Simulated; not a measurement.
# H, PBE: a self-consistent calculation at fixed positions

Program: an electronic-structure code (development build), plane waves with its own PAW datasets. The system is an isolated atom, molecule or cluster in a periodic box.

## Input

Lengths are in Å, energies in eV and positions fractional. Keys for the starting density, mixing and convergence are left out.

```yaml
crystal:
  lattice:
    - [10.315874, 0.0, 0.0]
    - [0.0, 10.315874, 0.0]
    - [0.0, 0.0, 10.315874]
  atoms:
    - { symbol: H, position: [0.5, 0.5, 0.5], spin: 1.0 }
kpoints:
  mp_grid: { grid: [1, 1, 1], shift: [0.0, 0.0, 0.0] }
magnetization:
  spin_polarized: true
scf:
  occupations: { method: gaussian, width: 0.0827 }
hamiltonian:
  pseudopotentials: { kind: paw }
  xc: pbe
basis:
  ecutwfc: 420
```

## Result

- Free energy: -13.6035 eV per cell, -13.6035 eV per atom (its zero depends on the PAW datasets)
- Energy extrapolated to zero smearing: -13.6035 eV per cell
- Valence electrons: 1
- k-points at the start of the run: 1
- Spin: collinear
- Total spin moment of the cell: about 1.0 μB

Electrons near each atom are the smooth valence density's integral over a sphere (radii in Å: H 0.66). The spheres may overlap, only waves up to 11 Å⁻¹ are summed, and the values aren't ionic charges. The spin moments are the program's own, from other spheres that don't overlap.

| Atom | Electrons | Spin moment, μB |
|---|---|---|
| H 1 | 0.45 | 1.00 |

Long-wave Fourier components of the smooth valence density, as its integral over the cell times exp(-iG·r), in electrons:

| h k l | d, Å | Re | Im |
|---|---|---|---|
| 0 0 1 | 10.316 | -0.95 | 0.00 |
| 0 1 0 | 10.316 | -0.95 | 0.00 |
| 1 0 0 | 10.316 | -0.95 | 0.00 |
| 0 1 1 | 7.294 | 0.90 | 0.00 |
| 0 1 -1 | 7.294 | 0.90 | 0.00 |
| 1 0 1 | 7.294 | 0.90 | 0.00 |
| 1 0 -1 | 7.294 | 0.90 | 0.00 |
| 1 1 0 | 7.294 | 0.90 | 0.00 |
| 1 -1 0 | 7.294 | 0.90 | 0.00 |
| 1 1 1 | 5.956 | -0.85 | 0.00 |
| 1 1 -1 | 5.956 | -0.85 | 0.00 |
| 1 -1 1 | 5.956 | -0.85 | 0.00 |
| 1 -1 -1 | 5.956 | -0.85 | 0.00 |
| 0 0 2 | 5.158 | 0.81 | 0.00 |

This state isn't known to be the ground state.
